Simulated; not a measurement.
# Pt2Cu2, HSE06: a self-consistent calculation at fixed positions

Program: an electronic-structure code (development build), plane waves with its own PAW datasets. The cell is a crystal's, with a point defect. It was generated, and needn't be a real material.

## Input

Lengths are in Å, energies in eV and positions fractional. Keys for the starting density, mixing and convergence are left out.

```yaml
crystal:
  lattice:
    - [3.783316, 3.888495, -0.034703]
    - [-3.865629, 3.898721, 0.062255]
    - [-0.084469, -0.02368, 3.767322]
  atoms:
    - { symbol: Pt, position: [0.00965, 0.990613, 0.920635] }
    - { symbol: Cu, position: [0.54907, 0.446898, 0.081762] }
    - { symbol: Pt, position: [0.462299, 0.958975, 0.38346] }
    - { symbol: Cu, position: [0.026034, 0.578892, 0.430319] }
kpoints:
  mp_grid: { grid: [2, 2, 3], shift: [0, 0, 0] }
magnetization:
  spin_polarized: false
scf:
  occupations: { method: fermi_dirac, width: 0.0205 }
hamiltonian:
  pseudopotentials: { kind: paw }
  xc: hse06
basis:
  ecutwfc: 420
```

## Result

The hybrid ran on the mesh above. Its free energy and density were then corrected to a 4×4×5 mesh, by adding the change that a PBE run showed between the two meshes.

- Free energy: -38292.1726 eV per cell, -9573.0431 eV per atom (its zero depends on the PAW datasets)
- Valence electrons: 74
- k-points at the start of the run: 8
- Spin: not polarised

Electrons near each atom are the smooth valence density's integral over a sphere (radii in Å: Pt 1.40, Cu 1.40). The spheres may overlap, only waves up to 11 Å⁻¹ are summed, and the values aren't ionic charges.

| Atom | Electrons |
|---|---|
| Pt 1 | 16.51 |
| Cu 2 | 17.90 |
| Pt 3 | 16.53 |
| Cu 4 | 17.93 |

Long-wave Fourier components of the smooth valence density, as its integral over the cell times exp(-iG·r), in electrons:

| h k l | d, Å | Re | Im |
|---|---|---|---|
| 0 1 0 | 5.488 | -1.36 | 7.44 |
| 1 0 0 | 5.423 | 0.98 | -2.11 |
| 1 1 0 | 3.894 | 4.95 | 3.96 |
| 1 -1 0 | 3.822 | -2.39 | -16.1 |
| 0 0 1 | 3.766 | 1.23 | -17.1 |
| 0 1 1 | 3.139 | 3.62 | -1.64 |
| 1 0 -1 | 3.133 | -7.37 | -6.00 |
| 0 1 -1 | 3.072 | -0.79 | -22.5 |
| 1 0 1 | 3.055 | -7.91 | 20.6 |
| 0 2 0 | 2.744 | 36.9 | 2.95 |
| 1 -1 -1 | 2.731 | 43.0 | -15.7 |
| 2 0 0 | 2.711 | 43.0 | -9.24 |
| 1 1 -1 | 2.711 | 36.4 | -12.2 |
| 1 1 1 | 2.703 | 37.7 | 4.26 |

This state isn't known to be the ground state.
